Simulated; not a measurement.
# P2Ba4Be, a composed functional: a self-consistent calculation at fixed positions

Program: an electronic-structure code (development build), plane waves with its own PAW datasets. The cell is a known structure type with other elements put in, at an estimated volume. It was generated, and needn't be a real material.

## Input

Lengths are in Å, energies in eV and positions fractional. Keys for the starting density, mixing and convergence are left out.

```yaml
crystal:
  lattice:
    - [5.649265, 0.0, 0.0]
    - [-2.824632, 4.892407, 0.0]
    - [0.0, -3.261601, 8.469176]
  atoms:
    - { symbol: P, position: [0.07885, 0.1577, 0.23655] }
    - { symbol: P, position: [0.92115, 0.8423, 0.76345] }
    - { symbol: Ba, position: [0.37662, 0.75324, 0.12986] }
    - { symbol: Ba, position: [0.62338, 0.24676, 0.87014] }
    - { symbol: Ba, position: [0.20862, 0.41724, 0.62586] }
    - { symbol: Ba, position: [0.79138, 0.58276, 0.37414] }
    - { symbol: Be, position: [0.0, 0.0, 0.0] }
kpoints:
  mp_grid: { grid: [4, 4, 2], shift: [0.0, 0.5, 0.5] }
magnetization:
  spin_polarized: false
scf:
  occupations: { method: fermi_dirac, width: 0.0173 }
  lower_state_search: "off"
hamiltonian:
  pseudopotentials: { kind: paw }
  xc: { exchange: b88, correlation: pbe }
basis:
  ecutwfc: 420
```

## Result

- Free energy: -25507.4809 eV per cell, -3643.9258 eV per atom (its zero depends on the PAW datasets)
- Energy extrapolated to zero smearing: -25507.4734 eV per cell
- Valence electrons: 52
- k-points at the start of the run: 10
- Spin: not polarised

Electrons near each atom are the smooth valence density's integral over a sphere (radii in Å: P 1.39, Ba 1.40, Be 1.31). The spheres may overlap, only waves up to 11 Å⁻¹ are summed, and the values aren't ionic charges.

| Atom | Electrons |
|---|---|
| P 1 | 4.46 |
| P 2 | 4.46 |
| Ba 3 | 7.41 |
| Ba 4 | 7.41 |
| Ba 5 | 7.39 |
| Ba 6 | 7.39 |
| Be 7 | 2.19 |

Long-wave Fourier components of the smooth valence density, as its integral over the cell times exp(-iG·r), in electrons:

| h k l | d, Å | Re | Im |
|---|---|---|---|
| 0 0 1 | 8.469 | 2.13 | 0.00 |
| 1 0 0 | 4.804 | 1.68 | 0.00 |
| 0 1 -1 | 4.804 | 1.68 | 0.00 |
| 1 -1 0 | 4.804 | 1.68 | 0.00 |
| 0 1 0 | 4.566 | -4.99 | 0.00 |
| 1 0 -1 | 4.566 | -4.98 | 0.00 |
| 1 -1 1 | 4.566 | -4.98 | 0.00 |
| 0 0 2 | 4.235 | -5.87 | 0.00 |
| 0 1 -2 | 3.876 | -6.17 | 0.00 |
| 1 0 1 | 3.876 | -6.15 | 0.00 |
| 1 -1 -1 | 3.876 | -6.15 | 0.00 |
| 0 1 1 | 3.524 | 11.8 | 0.00 |
| 1 0 -2 | 3.524 | 11.8 | 0.00 |
| 1 -1 2 | 3.524 | 11.8 | 0.00 |

This state isn't known to be the ground state.
